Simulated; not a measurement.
# PbHg2, PBE: a self-consistent calculation at fixed positions

Program: an electronic-structure code (development build), plane waves with its own PAW datasets. The cell is a known structure type with other elements put in, then strained and with its atoms displaced. It was generated, and needn't be a real material.

## Input

Lengths are in Å, energies in eV and positions fractional. Keys for the starting density, mixing and convergence are left out.

```yaml
crystal:
  lattice:
    - [-0.108016, 3.985365, -0.057302]
    - [4.072019, -0.108016, 0.011314]
    - [1.967876, 2.010215, -5.0661]
  atoms:
    - { symbol: Pb, position: [0.967785, 0.99369, 0.916797] }
    - { symbol: Hg, position: [0.360623, 0.216086, 0.352677] }
    - { symbol: Hg, position: [0.612645, 0.522951, 0.751135] }
kpoints:
  mp_grid: { grid: [5, 5, 4], shift: [0.0, 0.5, 0.0] }
magnetization:
  spin_polarized: false
scf:
  occupations: { method: fermi_dirac, width: 0.0193 }
  lower_state_search: "off"
hamiltonian:
  pseudopotentials: { kind: paw }
  xc: pbe
basis:
  ecutwfc: 420
```

## Result

- Free energy: -39532.5049 eV per cell, -13177.5016 eV per atom (its zero depends on the PAW datasets)
- Energy extrapolated to zero smearing: -39532.5041 eV per cell
- Valence electrons: 54
- k-points at the start of the run: 51
- Spin: not polarised

Electrons near each atom are the smooth valence density's integral over a sphere (radii in Å: Pb 1.40, Hg 1.40). The spheres may overlap, only waves up to 11 Å⁻¹ are summed, and the values aren't ionic charges.

| Atom | Electrons |
|---|---|
| Pb 1 | 12.07 |
| Hg 2 | 18.55 |
| Hg 3 | 18.65 |

Long-wave Fourier components of the smooth valence density, as its integral over the cell times exp(-iG·r), in electrons:

| h k l | d, Å | Re | Im |
|---|---|---|---|
| 0 0 1 | 5.042 | -0.53 | 8.76 |
| 0 1 0 | 3.778 | -2.27 | -11.9 |
| 0 1 1 | 3.766 | -7.79 | -3.47 |
| 1 0 1 | 3.738 | -6.10 | 9.22 |
| 1 0 0 | 3.667 | -11.4 | 0.09 |
| 1 -1 0 | 2.924 | 25.0 | -15.0 |
| 1 1 1 | 2.772 | 24.2 | 17.3 |
| 1 0 2 | 2.604 | 20.2 | -5.66 |
| 0 1 -1 | 2.597 | 14.2 | 16.1 |
| 0 1 2 | 2.585 | 23.2 | 8.96 |
| 1 -1 1 | 2.556 | -0.12 | 12.7 |
| 1 0 -1 | 2.533 | 23.2 | 5.68 |
| 0 0 2 | 2.521 | -10.4 | 15.6 |
| 1 -1 -1 | 2.503 | 2.83 | -0.90 |

This state isn't known to be the ground state.
